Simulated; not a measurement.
# Yb8Sn4, PBE +U: a self-consistent calculation at fixed positions

Program: an electronic-structure code (development build), plane waves with its own PAW datasets. The cell matches entry 1527908 of the Crystallography Open Database, at 1.026 times its volume per atom.

## Input

Lengths are in Å, energies in eV and positions fractional. Keys for the starting density, mixing and convergence are left out.

```yaml
crystal:
  lattice:
    - [5.417758, 0.0, 0.0]
    - [-5.417758, 9.38382718, 0.0]
    - [0.0, 0.0, 7.12448794]
  atoms:
    - { symbol: Yb, position: [0.0, 0.0, 0.0] }
    - { symbol: Yb, position: [0.0, 0.5, 0.0] }
    - { symbol: Yb, position: [0.0, 0.0, 0.5] }
    - { symbol: Yb, position: [0.0, 0.5, 0.5] }
    - { symbol: Yb, position: [0.3333, 0.33335, 0.75] }
    - { symbol: Yb, position: [0.3333, 0.83335, 0.75] }
    - { symbol: Yb, position: [0.6666, 0.16665, 0.25] }
    - { symbol: Yb, position: [0.6666, 0.66665, 0.25] }
    - { symbol: Sn, position: [0.3333, 0.33335, 0.25] }
    - { symbol: Sn, position: [0.3333, 0.83335, 0.25] }
    - { symbol: Sn, position: [0.6666, 0.16665, 0.75] }
    - { symbol: Sn, position: [0.6666, 0.66665, 0.75] }
kpoints:
  mp_grid: { grid: [4, 2, 3], shift: [0.0, 0.5, 0.5] }
magnetization:
  spin_polarized: true
scf:
  occupations: { method: fermi_dirac }
hamiltonian:
  pseudopotentials: { kind: paw }
  xc: pbe
  hubbard: { projectors: atomic, sites: [{ species: Yb, l: f, u_eff: 3.37 }] }
basis:
  ecutwfc: 420
```

## Result

- Free energy: -134462.4842 eV per cell, -11205.2070 eV per atom (its zero depends on the PAW datasets)
- Energy extrapolated to zero smearing: -134462.4300 eV per cell
- Valence electrons: 248
- k-points at the start of the run: 8
- Spin: collinear, with every site's spin moment under 0.01 μB

Electrons near each atom are the smooth valence density's integral over a sphere (radii in Å: Yb 1.40, Sn 1.40). The spheres may overlap, only waves up to 11 Å⁻¹ are summed, and the values aren't ionic charges.

| Atom | Electrons |
|---|---|
| Yb 1 | 22.05 |
| Yb 2 | 22.05 |
| Yb 3 | 22.05 |
| Yb 4 | 22.05 |
| Yb 5 | 22.11 |
| Yb 6 | 22.11 |
| Yb 7 | 22.11 |
| Yb 8 | 22.11 |
| Sn 9 | 12.31 |
| Sn 10 | 12.31 |
| Sn 11 | 12.31 |
| Sn 12 | 12.31 |

Long-wave Fourier components of the smooth valence density, as its integral over the cell times exp(-iG·r), in electrons:

| h k l | d, Å | Re | Im |
|---|---|---|---|
| 1 0 0 | 4.692 | 18.0 | -0.02 |
| 1 -2 0 | 4.692 | 18.0 | -0.02 |
| 0 2 0 | 4.692 | 18.0 | 0.00 |
| 1 0 1 | 3.918 | 30.4 | 0.01 |
| 1 0 -1 | 3.918 | -30.4 | -0.01 |
| 1 -2 1 | 3.918 | -30.4 | -0.01 |
| 1 -2 -1 | 3.918 | 30.4 | 0.01 |
| 0 2 1 | 3.918 | -30.4 | 0.00 |
| 0 2 -1 | 3.918 | 30.4 | 0.00 |
| 0 0 2 | 3.562 | -37.7 | 0.00 |
| 1 0 2 | 2.837 | 111 | 0.01 |
| 1 0 -2 | 2.837 | 111 | 0.01 |
| 1 -2 2 | 2.837 | 111 | 0.01 |
| 1 -2 -2 | 2.837 | 111 | 0.01 |

This state isn't known to be the ground state.
